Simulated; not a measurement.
# KH, HSE06: a self-consistent calculation at fixed positions

Program: an electronic-structure code (development build), plane waves with its own PAW datasets. The cell is a known structure type with other elements put in, then strained and with its atoms displaced. It was generated, and needn't be a real material.

## Input

Lengths are in Å, energies in eV and positions fractional. Keys for the starting density, mixing and convergence are left out.

```yaml
crystal:
  lattice:
    - [0.044016, 2.810432, 2.844263]
    - [2.842342, 0.018662, 2.869617]
    - [2.854956, 2.8484, 0.006048]
  atoms:
    - { symbol: K, position: [0.008952, 0.001852, 0.992516] }
    - { symbol: H, position: [0.50557, 0.507525, 0.460321] }
kpoints:
  mp_grid: { grid: [4, 4, 3], shift: [0, 0, 0] }
magnetization:
  spin_polarized: false
scf:
  occupations: { method: fermi_dirac, width: 0.0744 }
hamiltonian:
  pseudopotentials: { kind: paw }
  xc: hse06
basis:
  ecutwfc: 420
```

## Result

The hybrid ran on the mesh above. Its free energy and density were then corrected to a 6×6×6 mesh, by adding the change that a PBE run showed between the two meshes.

- Free energy: -1554.9946 eV per cell, -777.4973 eV per atom (its zero depends on the PAW datasets)
- Valence electrons: 10
- k-points at the start of the run: 26
- Spin: not polarised

Electrons near each atom are the smooth valence density's integral over a sphere (radii in Å: K 1.40, H 0.66). The spheres may overlap, only waves up to 11 Å⁻¹ are summed, and the values aren't ionic charges.

| Atom | Electrons |
|---|---|
| K 1 | 7.83 |
| H 2 | 0.61 |

Long-wave Fourier components of the smooth valence density, as its integral over the cell times exp(-iG·r), in electrons:

| h k l | d, Å | Re | Im |
|---|---|---|---|
| 1 1 1 | 3.298 | 4.56 | -0.27 |
| 0 0 1 | 3.289 | 4.56 | 0.03 |
| 0 1 0 | 3.269 | 4.52 | -0.02 |
| 1 0 0 | 3.230 | 4.47 | -0.27 |
| 1 1 0 | 2.854 | 5.65 | -0.40 |
| 0 1 1 | 2.826 | 5.59 | 0.33 |
| 1 0 1 | 2.820 | 5.57 | 0.13 |
| 1 2 1 | 2.019 | 3.44 | -0.04 |
| 1 1 2 | 2.016 | 3.40 | 0.26 |
| 0 1 -1 | 2.013 | 3.40 | -0.31 |
| 2 1 1 | 1.999 | 3.37 | -0.17 |
| 1 0 -1 | 1.997 | 3.34 | -0.43 |
| 1 -1 0 | 1.976 | 3.30 | -0.12 |
| 1 2 0 | 1.723 | 1.79 | -0.13 |

This state isn't known to be the ground state.
